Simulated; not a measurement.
# LaGaHSi, r2SCAN: a self-consistent calculation at fixed positions

Program: an electronic-structure code (development build), plane waves with its own PAW datasets. The cell is a known structure type with other elements put in, then strained and with its atoms displaced. It was generated, and needn't be a real material.

## Input

Lengths are in Å, energies in eV and positions fractional. Keys for the starting density, mixing and convergence are left out.

```yaml
crystal:
  lattice:
    - [2.089098, 3.513356, 0.033121]
    - [-2.024258, 3.47592, 0.003071]
    - [0.035894, 0.024959, 4.819077]
  atoms:
    - { symbol: La, position: [0.992923, 0.00587, 0.998483] }
    - { symbol: Ga, position: [0.656855, 0.660067, 0.528129] }
    - { symbol: H, position: [0.669199, 0.678496, 0.905307] }
    - { symbol: Si, position: [0.341468, 0.313942, 0.425228] }
kpoints:
  mp_grid: { grid: [5, 5, 4], shift: [0.5, 0.5, 0.5] }
magnetization:
  spin_polarized: false
scf:
  occupations: { method: fermi_dirac }
  lower_state_search: "off"
hamiltonian:
  pseudopotentials: { kind: paw }
  xc: r2scan
basis:
  ecutwfc: 500
```

## Result

- Free energy: -10712.1442 eV per cell, -2678.0360 eV per atom (its zero depends on the PAW datasets)
- Energy extrapolated to zero smearing: -10712.1165 eV per cell
- Valence electrons: 29
- k-points at the start of the run: 50
- Spin: not polarised

Electrons near each atom are the smooth valence density's integral over a sphere (radii in Å: La 1.40, Ga 1.40, H 0.66, Si 1.40). The spheres may overlap, only waves up to 11 Å⁻¹ are summed, and the values aren't ionic charges.

| Atom | Electrons |
|---|---|
| La 1 | 8.24 |
| Ga 2 | 12.37 |
| H 3 | 0.69 |
| Si 4 | 3.49 |

Long-wave Fourier components of the smooth valence density, as its integral over the cell times exp(-iG·r), in electrons:

| h k l | d, Å | Re | Im |
|---|---|---|---|
| 0 0 1 | 4.819 | -5.29 | 1.32 |
| 1 0 0 | 3.573 | -1.65 | 7.79 |
| 0 1 0 | 3.516 | -1.22 | 7.34 |
| 1 1 0 | 3.494 | -0.39 | -8.24 |
| 1 0 1 | 2.895 | 6.75 | -6.67 |
| 0 1 -1 | 2.850 | 10.4 | -5.44 |
| 1 0 -1 | 2.846 | 10.5 | -5.15 |
| 1 1 1 | 2.842 | 9.34 | 6.27 |
| 0 1 1 | 2.830 | 6.22 | -6.97 |
| 1 1 -1 | 2.815 | 5.09 | 7.35 |
| 0 0 2 | 2.409 | 10.4 | -1.90 |
| 1 -1 0 | 2.056 | 9.17 | 0.28 |
| 2 1 0 | 2.043 | 8.97 | 1.17 |
| 1 0 2 | 2.014 | -0.62 | 6.85 |

This state isn't known to be the ground state.
